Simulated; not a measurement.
# Y2Cl4Cu2, BLYP: a self-consistent calculation at fixed positions

Program: an electronic-structure code (development build), plane waves with its own PAW datasets. The cell is a known structure type with other elements put in, at an estimated volume. It was generated, and needn't be a real material.

## Input

Lengths are in Å, energies in eV and positions fractional. Keys for the starting density, mixing and convergence are left out.

```yaml
crystal:
  lattice:
    - [2.13617, 3.699949, 0.0]
    - [-2.13617, 3.699949, 0.0]
    - [0.0, 0.0, 13.767056]
  atoms:
    - { symbol: "Y", position: [0.0, 0.0, 0.0] }
    - { symbol: "Y", position: [0.0, 0.0, 0.5] }
    - { symbol: Cl, position: [0.3333, 0.3334, 0.0905] }
    - { symbol: Cl, position: [0.6666, 0.6667, 0.5905] }
    - { symbol: Cl, position: [0.3333, 0.3334, 0.4095] }
    - { symbol: Cl, position: [0.6667, 0.6667, 0.9095] }
    - { symbol: Cu, position: [0.3333, 0.3334, 0.25] }
    - { symbol: Cu, position: [0.6666, 0.6667, 0.75] }
kpoints:
  mp_grid: { grid: [5, 5, 2], shift: [0.0, 0.0, 0.0] }
magnetization:
  spin_polarized: false
scf:
  occupations: { method: fermi_dirac }
  lower_state_search: "off"
hamiltonian:
  pseudopotentials: { kind: paw }
  xc: blyp
basis:
  ecutwfc: 420
```

## Result

- Free energy: -25334.8078 eV per cell, -3166.8510 eV per atom (its zero depends on the PAW datasets)
- Energy extrapolated to zero smearing: -25334.6924 eV per cell
- Valence electrons: 88
- k-points at the start of the run: 26
- Spin: not polarised

Electrons near each atom are the smooth valence density's integral over a sphere (radii in Å: Y 1.40, Cl 1.28, Cu 1.40). The spheres may overlap, only waves up to 11 Å⁻¹ are summed, and the values aren't ionic charges.

| Atom | Electrons |
|---|---|
| Y 1 | 8.90 |
| Y 2 | 8.91 |
| Cl 3 | 6.36 |
| Cl 4 | 6.36 |
| Cl 5 | 6.36 |
| Cl 6 | 6.36 |
| Cu 7 | 18.47 |
| Cu 8 | 18.47 |

Long-wave Fourier components of the smooth valence density, as its integral over the cell times exp(-iG·r), in electrons:

| h k l | d, Å | Re | Im |
|---|---|---|---|
| 0 0 2 | 6.883 | -7.37 | 0.00 |
| 0 1 0 | 3.700 | -11.7 | 0.01 |
| 1 0 0 | 3.700 | -11.7 | -0.01 |
| 1 1 0 | 3.700 | -11.7 | 0.00 |
| 0 1 1 | 3.573 | -35.0 | 0.01 |
| 0 1 -1 | 3.573 | 35.0 | -0.01 |
| 1 0 1 | 3.573 | -35.0 | -0.01 |
| 1 0 -1 | 3.573 | 35.0 | 0.01 |
| 1 1 1 | 3.573 | 35.0 | 0.00 |
| 1 1 -1 | 3.573 | -35.0 | 0.00 |
| 0 0 4 | 3.442 | 32.6 | 0.00 |
| 0 1 2 | 3.259 | 23.2 | 0.00 |
| 0 1 -2 | 3.259 | 23.2 | 0.00 |
| 1 0 2 | 3.259 | 23.2 | 0.01 |

This state isn't known to be the ground state.
